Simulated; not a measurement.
# La4Pb2Zn10, PBE: a self-consistent calculation at fixed positions

Program: an electronic-structure code (development build), plane waves with its own PAW datasets. The cell is strained, with displaced atoms. It was generated, and needn't be a real material.

## Input

Lengths are in Å, energies in eV and positions fractional. Keys for the starting density, mixing and convergence are left out.

```yaml
crystal:
  lattice:
    - [4.636248, 0.006772, -0.002938]
    - [2.305609, -8.593186, 0.016163]
    - [0.005916, 0.01921, -9.205476]
  atoms:
    - { symbol: La, position: [0.799381, 0.405293, 0.752327] }
    - { symbol: La, position: [0.19369, 0.601965, 0.245614] }
    - { symbol: La, position: [0.98409, 0.0024, 0.003454] }
    - { symbol: La, position: [0.028214, 0.008827, 0.518779] }
    - { symbol: Pb, position: [0.426819, 0.118701, 0.760326] }
    - { symbol: Pb, position: [0.574229, 0.877844, 0.249955] }
    - { symbol: Zn, position: [0.184047, 0.63116, 0.87067] }
    - { symbol: Zn, position: [0.806313, 0.373916, 0.398423] }
    - { symbol: Zn, position: [0.809129, 0.36962, 0.095515] }
    - { symbol: Zn, position: [0.201143, 0.621476, 0.607382] }
    - { symbol: Zn, position: [0.367035, 0.296487, 0.983795] }
    - { symbol: Zn, position: [0.669213, 0.69371, 0.477862] }
    - { symbol: Zn, position: [0.654103, 0.69438, 0.021006] }
    - { symbol: Zn, position: [0.318736, 0.31279, 0.515232] }
    - { symbol: Zn, position: [0.623293, 0.795609, 0.743548] }
    - { symbol: Zn, position: [0.398204, 0.203555, 0.257751] }
kpoints:
  mp_grid: { grid: [4, 2, 2], shift: [0.0, 0.5, 0.0] }
magnetization:
  spin_polarized: false
scf:
  occupations: { method: fermi_dirac }
  lower_state_search: "off"
hamiltonian:
  pseudopotentials: { kind: paw }
  xc: pbe
basis:
  ecutwfc: 420
```

## Result

- Free energy: -82009.2429 eV per cell, -5125.5777 eV per atom (its zero depends on the PAW datasets)
- Energy extrapolated to zero smearing: -82009.1049 eV per cell
- Valence electrons: 192
- k-points at the start of the run: 8
- Spin: not polarised

Electrons near each atom are the smooth valence density's integral over a sphere (radii in Å: La 1.40, Pb 1.40, Zn 1.40). The spheres may overlap, only waves up to 11 Å⁻¹ are summed, and the values aren't ionic charges.

| Atom | Electrons |
|---|---|
| La 1 | 8.23 |
| La 2 | 8.18 |
| La 3 | 8.15 |
| La 4 | 8.15 |
| Pb 5 | 12.29 |
| Pb 6 | 12.28 |
| Zn 7 | 11.22 |
| Zn 8 | 11.21 |
| Zn 9 | 11.21 |
| Zn 10 | 11.28 |
| Zn 11 | 11.36 |
| Zn 12 | 11.31 |
| Zn 13 | 11.27 |
| Zn 14 | 11.31 |
| Zn 15 | 11.16 |
| Zn 16 | 11.16 |

Long-wave Fourier components of the smooth valence density, as its integral over the cell times exp(-iG·r), in electrons:

| h k l | d, Å | Re | Im |
|---|---|---|---|
| 0 0 1 | 9.205 | -0.51 | 2.26 |
| 0 1 0 | 8.597 | -18.7 | -0.33 |
| 0 1 -1 | 6.296 | 11.8 | -0.55 |
| 0 1 1 | 6.270 | -7.33 | -1.67 |
| 0 0 2 | 4.603 | 6.42 | 0.20 |
| 1 0 0 | 4.480 | -23.5 | 1.18 |
| 1 1 0 | 4.473 | -27.1 | 0.22 |
| 0 2 0 | 4.298 | -30.1 | -1.48 |
| 0 1 -2 | 4.065 | -18.6 | -4.15 |
| 0 1 2 | 4.051 | -14.2 | -5.29 |
| 1 0 1 | 4.032 | 9.18 | 5.89 |
| 1 0 -1 | 4.024 | -13.8 | 1.58 |
| 1 1 1 | 4.024 | -7.04 | 2.79 |
| 1 1 -1 | 4.023 | 11.2 | 0.85 |

This state isn't known to be the ground state.
